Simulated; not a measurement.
# LaAs, r2SCAN: a self-consistent calculation at fixed positions

Program: an electronic-structure code (development build), plane waves with its own PAW datasets. The cell is a known structure type with other elements put in, at an estimated volume. It was generated, and needn't be a real material.

## Input

Lengths are in Å, energies in eV and positions fractional. Keys for the starting density, mixing and convergence are left out.

```yaml
crystal:
  lattice:
    - [0.0, 3.111106, 3.111106]
    - [3.111106, 0.0, 3.111106]
    - [3.111106, 3.111106, 0.0]
  atoms:
    - { symbol: La, position: [0.0, 0.0, 0.0] }
    - { symbol: As, position: [0.5, 0.5, 0.5] }
kpoints:
  mp_grid: { grid: [5, 5, 5], shift: [0.0, 0.0, 0.0] }
magnetization:
  spin_polarized: false
scf:
  occupations: { method: fermi_dirac }
  lower_state_search: "off"
hamiltonian:
  pseudopotentials: { kind: paw }
  xc: r2scan
basis:
  ecutwfc: 500
```

## Result

- Free energy: -11132.9192 eV per cell, -5566.4596 eV per atom (its zero depends on the PAW datasets)
- Energy extrapolated to zero smearing: -11132.9140 eV per cell
- Valence electrons: 26
- k-points at the start of the run: 10
- Spin: not polarised

Electrons near each atom are the smooth valence density's integral over a sphere (radii in Å: La 1.40, As 1.40). The spheres may overlap, only waves up to 11 Å⁻¹ are summed, and the values aren't ionic charges.

| Atom | Electrons |
|---|---|
| La 1 | 8.13 |
| As 2 | 14.21 |

Long-wave Fourier components of the smooth valence density, as its integral over the cell times exp(-iG·r), in electrons:

| h k l | d, Å | Re | Im |
|---|---|---|---|
| 0 0 1 | 3.592 | -6.16 | 0.00 |
| 0 1 0 | 3.592 | -6.16 | 0.00 |
| 1 0 0 | 3.592 | -6.16 | 0.00 |
| 1 1 1 | 3.592 | -6.16 | 0.00 |
| 0 1 1 | 3.111 | 14.6 | 0.00 |
| 1 0 1 | 3.111 | 14.6 | 0.00 |
| 1 1 0 | 3.111 | 14.6 | 0.00 |
| 0 1 -1 | 2.200 | 9.76 | 0.00 |
| 1 0 -1 | 2.200 | 9.76 | 0.00 |
| 1 1 2 | 2.200 | 9.76 | 0.00 |
| 1 2 1 | 2.200 | 9.76 | 0.00 |
| 1 -1 0 | 2.200 | 9.76 | 0.00 |
| 2 1 1 | 2.200 | 9.76 | 0.00 |
| 0 1 2 | 1.876 | -5.48 | 0.00 |

This state isn't known to be the ground state.
